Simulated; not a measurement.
# O2HgCs2, PBE: a self-consistent calculation at fixed positions

Program: an electronic-structure code (development build), plane waves with its own PAW datasets. The cell is strained, with displaced atoms. It was generated, and needn't be a real material.

## Input

Lengths are in Å, energies in eV and positions fractional. Keys for the starting density, mixing and convergence are left out.

```yaml
crystal:
  lattice:
    - [-0.049693, 4.357721, 0.001909]
    - [4.298237, -0.049693, -0.0253]
    - [2.166467, 2.15083, -7.451577]
  atoms:
    - { symbol: O, position: [0.141217, 0.124548, 0.738043] }
    - { symbol: O, position: [0.863539, 0.878417, 0.270811] }
    - { symbol: Hg, position: [0.958536, 0.992137, 0.994363] }
    - { symbol: Cs, position: [0.340711, 0.332366, 0.321471] }
    - { symbol: Cs, position: [0.644413, 0.660787, 0.685641] }
kpoints:
  mp_grid: { grid: [4, 5, 3], shift: [0.5, 0.0, 0.0] }
magnetization:
  spin_polarized: false
scf:
  occupations: { method: fermi_dirac }
  lower_state_search: "off"
hamiltonian:
  pseudopotentials: { kind: paw }
  xc: pbe
basis:
  ecutwfc: 420
```

## Result

- Free energy: -26289.8475 eV per cell, -5257.9695 eV per atom (its zero depends on the PAW datasets)
- Energy extrapolated to zero smearing: -26289.8475 eV per cell
- Valence electrons: 50
- k-points at the start of the run: 30
- Spin: not polarised

Electrons near each atom are the smooth valence density's integral over a sphere (radii in Å: O 0.95, Hg 1.40, Cs 1.40). The spheres may overlap, only waves up to 11 Å⁻¹ are summed, and the values aren't ionic charges.

| Atom | Electrons |
|---|---|
| O 1 | 5.60 |
| O 2 | 5.52 |
| Hg 3 | 18.85 |
| Cs 4 | 6.71 |
| Cs 5 | 6.71 |

Long-wave Fourier components of the smooth valence density, as the integral over the cell of the density times exp(-iG·r), in electrons:

| h k l | d, Å | Re | Im |
|---|---|---|---|
| 0 0 1 | 7.439 | 11.0 | 0.77 |
| 1 0 0 | 4.182 | 16.1 | 3.62 |
| 1 0 1 | 4.181 | 17.2 | 4.06 |
| 0 1 1 | 4.141 | 16.3 | 1.06 |
| 0 1 0 | 4.116 | 17.9 | 0.59 |
| 0 0 2 | 3.720 | -1.49 | 1.84 |
| 1 0 -1 | 3.274 | 12.0 | 3.38 |
| 1 0 2 | 3.272 | 12.1 | 4.87 |
| 0 1 2 | 3.266 | 12.1 | 1.94 |
| 0 1 -1 | 3.229 | 12.7 | 0.36 |
| 1 -1 0 | 3.095 | 28.0 | 2.79 |
| 1 1 1 | 3.025 | 26.9 | 4.07 |
| 1 -1 -1 | 2.867 | 8.11 | 1.95 |
| 1 -1 1 | 2.849 | 8.86 | 2.90 |

This state isn't known to be the ground state.
